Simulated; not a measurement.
# Cu2As2O7, r2SCAN: a self-consistent calculation at fixed positions

Program: an electronic-structure code (development build), plane waves with its own PAW datasets. The cell matches entry 4505378 of the Crystallography Open Database, at 1.010 times its volume per atom.

## Input

Lengths are in Å, energies in eV and positions fractional. Keys for the starting density, mixing and convergence are left out.

```yaml
crystal:
  lattice:
    - [3.560736, 4.152127, 0.0]
    - [3.560736, -4.152127, 0.0]
    - [1.686302, 0.0, -4.581741]
  atoms:
    - { symbol: Cu, position: [0.314, 0.686, 0.5] }
    - { symbol: Cu, position: [0.686, 0.314, 0.5] }
    - { symbol: As, position: [0.204, 0.204, 0.095] }
    - { symbol: As, position: [0.796, 0.796, 0.905] }
    - { symbol: O, position: [0.0, 0.0, 0.0] }
    - { symbol: O, position: [0.397, 0.397, 0.762] }
    - { symbol: O, position: [0.603, 0.603, 0.238] }
    - { symbol: O, position: [0.39, 0.06, 0.303] }
    - { symbol: O, position: [0.94, 0.61, 0.697] }
    - { symbol: O, position: [0.61, 0.94, 0.697] }
    - { symbol: O, position: [0.06, 0.39, 0.303] }
kpoints:
  mp_grid: { grid: [4, 4, 4], shift: [0.5, 0.5, 0.5] }
magnetization:
  spin_polarized: false
scf:
  occupations: { method: fermi_dirac }
  lower_state_search: "off"
hamiltonian:
  pseudopotentials: { kind: paw }
  xc: r2scan
basis:
  ecutwfc: 500
```

## Result

- Free energy: -26964.1590 eV per cell, -2451.2872 eV per atom (its zero depends on the PAW datasets)
- Energy extrapolated to zero smearing: -26964.0761 eV per cell
- Valence electrons: 110
- k-points at the start of the run: 20
- Spin: not polarised

Electrons near each atom are the smooth valence density's integral over a sphere (radii in Å: Cu 1.40, As 1.40, O 0.95). The spheres may overlap, only waves up to 11 Å⁻¹ are summed, and the values aren't ionic charges.

| Atom | Electrons |
|---|---|
| Cu 1 | 18.76 |
| Cu 2 | 18.76 |
| As 3 | 16.30 |
| As 4 | 16.30 |
| O 5 | 6.01 |
| O 6 | 5.79 |
| O 7 | 5.79 |
| O 8 | 5.71 |
| O 9 | 5.71 |
| O 10 | 5.71 |
| O 11 | 5.71 |

Long-wave Fourier components of the smooth valence density, as its integral over the cell times exp(-iG·r), in electrons:

| h k l | d, Å | Re | Im |
|---|---|---|---|
| 0 1 0 | 5.207 | -7.78 | 0.00 |
| 1 0 0 | 5.207 | -7.78 | 0.00 |
| 0 0 1 | 4.582 | -14.2 | 0.00 |
| 1 -1 0 | 4.152 | 6.09 | 0.00 |
| 0 1 1 | 4.017 | 5.94 | 0.00 |
| 1 0 1 | 4.017 | 5.94 | 0.00 |
| 1 1 0 | 3.342 | 1.90 | 0.00 |
| 1 1 1 | 3.296 | -54.3 | 0.00 |
| 1 -1 1 | 3.077 | 44.6 | 0.00 |
| 1 -1 -1 | 3.077 | 44.6 | 0.00 |
| 0 1 -1 | 3.056 | 33.3 | 0.00 |
| 1 0 -1 | 3.056 | 33.3 | 0.00 |
| 0 2 0 | 2.603 | -20.2 | 0.00 |
| 2 0 0 | 2.603 | -20.2 | 0.00 |

This state isn't known to be the ground state.
